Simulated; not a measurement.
# Ba2Al2Ge2H2, r2SCAN: a self-consistent calculation at fixed positions

Program: an electronic-structure code (development build), plane waves with its own PAW datasets. The cell is strained, with displaced atoms. It was generated, and needn't be a real material.

## Input

Lengths are in Å, energies in eV and positions fractional. Keys for the starting density, mixing and convergence are left out.

```yaml
crystal:
  lattice:
    - [2.111984, 3.658819, -4.989781]
    - [-2.235165, 3.900838, 0.123284]
    - [2.020032, 3.947531, 5.159754]
  atoms:
    - { symbol: Ba, position: [0.006864, 0.991273, 0.996866] }
    - { symbol: Ba, position: [0.512523, 0.971218, 0.519015] }
    - { symbol: Al, position: [0.064726, 0.6748, 0.601715] }
    - { symbol: Al, position: [0.57512, 0.667994, 0.109378] }
    - { symbol: Ge, position: [0.430899, 0.371532, 0.881852] }
    - { symbol: Ge, position: [0.944922, 0.315897, 0.398047] }
    - { symbol: H, position: [0.391716, 0.658735, 0.271926] }
    - { symbol: H, position: [0.894173, 0.652497, 0.772214] }
kpoints:
  mp_grid: { grid: [3, 5, 3], shift: [0.0, 0.5, 0.0] }
magnetization:
  spin_polarized: false
scf:
  occupations: { method: fermi_dirac, width: 0.017 }
  lower_state_search: "off"
hamiltonian:
  pseudopotentials: { kind: paw }
  xc: r2scan
basis:
  ecutwfc: 500
```

## Result

- Free energy: -21652.0902 eV per cell, -2706.5113 eV per atom (its zero depends on the PAW datasets)
- Energy extrapolated to zero smearing: -21652.0902 eV per cell
- Valence electrons: 56
- k-points at the start of the run: 23
- Spin: not polarised

Electrons near each atom are the smooth valence density's integral over a sphere (radii in Å: Ba 1.40, Al 1.40, Ge 1.40, H 0.66). The spheres may overlap, only waves up to 11 Å⁻¹ are summed, and the values aren't ionic charges.

| Atom | Electrons |
|---|---|
| Ba 1 | 7.40 |
| Ba 2 | 7.42 |
| Al 3 | 2.22 |
| Al 4 | 2.12 |
| Ge 5 | 13.09 |
| Ge 6 | 13.11 |
| H 7 | 0.69 |
| H 8 | 0.71 |

Long-wave Fourier components of the smooth valence density, as its integral over the cell times exp(-iG·r), in electrons:

| h k l | d, Å | Re | Im |
|---|---|---|---|
| 0 0 1 | 5.995 | -0.83 | 1.94 |
| 1 0 0 | 5.924 | 0.48 | -0.68 |
| 1 0 -1 | 5.069 | -12.1 | 5.06 |
| 0 1 1 | 4.194 | -2.82 | -0.25 |
| 1 1 0 | 4.022 | 2.89 | -1.08 |
| 1 1 1 | 3.845 | -2.54 | 16.3 |
| 0 1 0 | 3.824 | -4.37 | -13.8 |
| 1 0 1 | 3.683 | -2.64 | -17.1 |
| 0 1 2 | 3.147 | 23.2 | -14.6 |
| 1 -1 -1 | 3.115 | 11.5 | -19.0 |
| 1 0 -2 | 3.086 | 0.99 | -0.23 |
| 2 0 -1 | 3.057 | -0.10 | 0.40 |
| 0 0 2 | 2.997 | 9.02 | 17.8 |
| 1 1 -1 | 2.993 | 22.5 | 13.5 |

This state isn't known to be the ground state.
